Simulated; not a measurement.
# Tl2Ga2Se4, PBE with spin-orbit coupling: a self-consistent calculation at fixed positions

Program: an electronic-structure code (development build), plane waves with its own PAW datasets. The cell is strained, with displaced atoms. It was generated, and needn't be a real material.

## Input

Lengths are in Å, energies in eV and positions fractional. Keys for the starting density, mixing and convergence are left out.

```yaml
crystal:
  lattice:
    - [0.001498, -0.059263, 6.521893]
    - [4.143058, -3.960026, 3.299073]
    - [4.024877, 3.843343, -3.297192]
  atoms:
    - { symbol: Tl, position: [0.248491, 0.014323, 0.020086] }
    - { symbol: Tl, position: [0.755985, 0.986338, 0.013389] }
    - { symbol: Ga, position: [0.739168, 0.498793, 0.482089] }
    - { symbol: Ga, position: [0.236958, 0.487716, 0.501407] }
    - { symbol: Se, position: [0.674364, 0.47818, 0.815055] }
    - { symbol: Se, position: [0.161292, 0.18296, 0.519051] }
    - { symbol: Se, position: [0.330717, 0.509785, 0.182152] }
    - { symbol: Se, position: [0.827503, 0.816661, 0.485879] }
kpoints:
  mp_grid: { grid: [4, 3, 3], shift: [0.5, 0.5, 0.5] }
magnetization:
  noncollinear: true
  spin_orbit: true
scf:
  occupations: { method: fermi_dirac }
hamiltonian:
  pseudopotentials: { kind: paw_fr }
  xc: pbe
basis:
  ecutwfc: 420
```

## Result

- Free energy: -52406.9923 eV per cell, -6550.8740 eV per atom (its zero depends on the PAW datasets)
- Energy extrapolated to zero smearing: -52406.9906 eV per cell
- Valence electrons: 116
- k-points at the start of the run: 18
- Spin: spinor wavefunctions, with every site's spin moment under 0.01 μB

Electrons near each atom are the smooth valence density's integral over a sphere (radii in Å: Tl 1.40, Ga 1.40, Se 1.40). The spheres may overlap, only waves up to 11 Å⁻¹ are summed, and the values aren't ionic charges.

| Atom | Electrons |
|---|---|
| Tl 1 | 11.18 |
| Tl 2 | 11.16 |
| Ga 3 | 12.24 |
| Ga 4 | 12.16 |
| Se 5 | 15.03 |
| Se 6 | 15.09 |
| Se 7 | 15.07 |
| Se 8 | 15.07 |

Long-wave Fourier components of the smooth valence density, as its integral over the cell times exp(-iG·r), in electrons:

| h k l | d, Å | Re | Im |
|---|---|---|---|
| 0 1 0 | 5.702 | -18.4 | -2.05 |
| 0 0 1 | 5.537 | -18.4 | -2.81 |
| 1 1 0 | 5.096 | -3.05 | -0.35 |
| 1 0 -1 | 5.095 | 0.21 | -1.20 |
| 1 1 -1 | 5.034 | 0.46 | 0.58 |
| 1 0 0 | 4.942 | 1.34 | 0.72 |
| 0 1 1 | 4.083 | 22.4 | -0.23 |
| 0 1 -1 | 3.870 | 12.5 | 1.02 |
| 2 1 -1 | 3.260 | 12.6 | -1.81 |
| 1 2 0 | 3.201 | -37.4 | -1.43 |
| 1 -1 -1 | 3.177 | -35.1 | 0.07 |
| 1 0 -2 | 3.142 | 40.0 | 0.36 |
| 1 2 -1 | 3.132 | 27.9 | 1.23 |
| 1 1 1 | 3.119 | 35.4 | 1.09 |

This state isn't known to be the ground state.
